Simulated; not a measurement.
# CH2, a composed functional: a self-consistent calculation at fixed positions

Program: an electronic-structure code (development build), plane waves with its own PAW datasets. The system is an isolated atom, molecule or cluster in a periodic box.

## Input

Lengths are in Å, energies in eV and positions fractional. Keys for the starting density, mixing and convergence are left out.

```yaml
crystal:
  lattice:
    - [10.927289, 0.0, 0.0]
    - [0.0, 10.895721, 0.0]
    - [0.0, 0.0, 11.647154]
  atoms:
    - { symbol: C, position: [0.480517476, 0.46165252, 0.502972319], spin: 2.0 }
    - { symbol: H, position: [0.453026948, 0.53834748, 0.55988893] }
    - { symbol: H, position: [0.546973052, 0.502953677, 0.44011107] }
kpoints:
  mp_grid: { grid: [1, 1, 1], shift: [0.0, 0.0, 0.0] }
magnetization:
  spin_polarized: true
scf:
  occupations: { method: cold, width: 0.1879 }
hamiltonian:
  pseudopotentials: { kind: paw }
  xc: { exchange: r2scan, correlation: pbesol }
basis:
  ecutwfc: 500
```

## Result

- Free energy: -280.6774 eV per cell, -93.5591 eV per atom (its zero depends on the PAW datasets)
- Energy extrapolated to zero smearing: -280.6774 eV per cell
- Valence electrons: 6
- k-points at the start of the run: 1
- Spin: collinear
- Total spin moment of the cell: about 2.0 μB

Electrons near each atom are the smooth valence density's integral over a sphere (radii in Å: C 1.06, H 0.66). The spheres may overlap, only waves up to 11 Å⁻¹ are summed, and the values aren't ionic charges. The spin moments are the program's own, from other spheres that don't overlap.

| Atom | Electrons | Spin moment, μB |
|---|---|---|
| C 1 | 3.72 | 0.38 |
| H 2 | 0.84 | 0.01 |
| H 3 | 0.82 | 0.01 |

Long-wave Fourier components of the smooth valence density, as its integral over the cell times exp(-iG·r), in electrons:

| h k l | d, Å | Re | Im |
|---|---|---|---|
| 0 0 1 | 11.647 | -5.65 | 0.07 |
| 1 0 0 | 10.927 | -5.64 | -0.49 |
| 0 1 0 | 10.896 | -5.62 | -0.73 |
| 1 0 1 | 7.969 | 5.48 | 0.40 |
| 1 0 -1 | 7.969 | 5.14 | 0.53 |
| 0 1 1 | 7.957 | 5.25 | 0.65 |
| 0 1 -1 | 7.957 | 5.34 | 0.77 |
| 1 1 0 | 7.716 | 5.24 | 1.14 |
| 1 -1 0 | 7.716 | 5.33 | -0.25 |
| 1 1 1 | 6.432 | -5.06 | -1.02 |
| 1 1 -1 | 6.432 | -4.81 | -1.17 |
| 1 -1 1 | 6.432 | -5.23 | 0.28 |
| 1 -1 -1 | 6.432 | -4.81 | 0.20 |
| 0 0 2 | 5.824 | 4.72 | -0.13 |

This state isn't known to be the ground state.
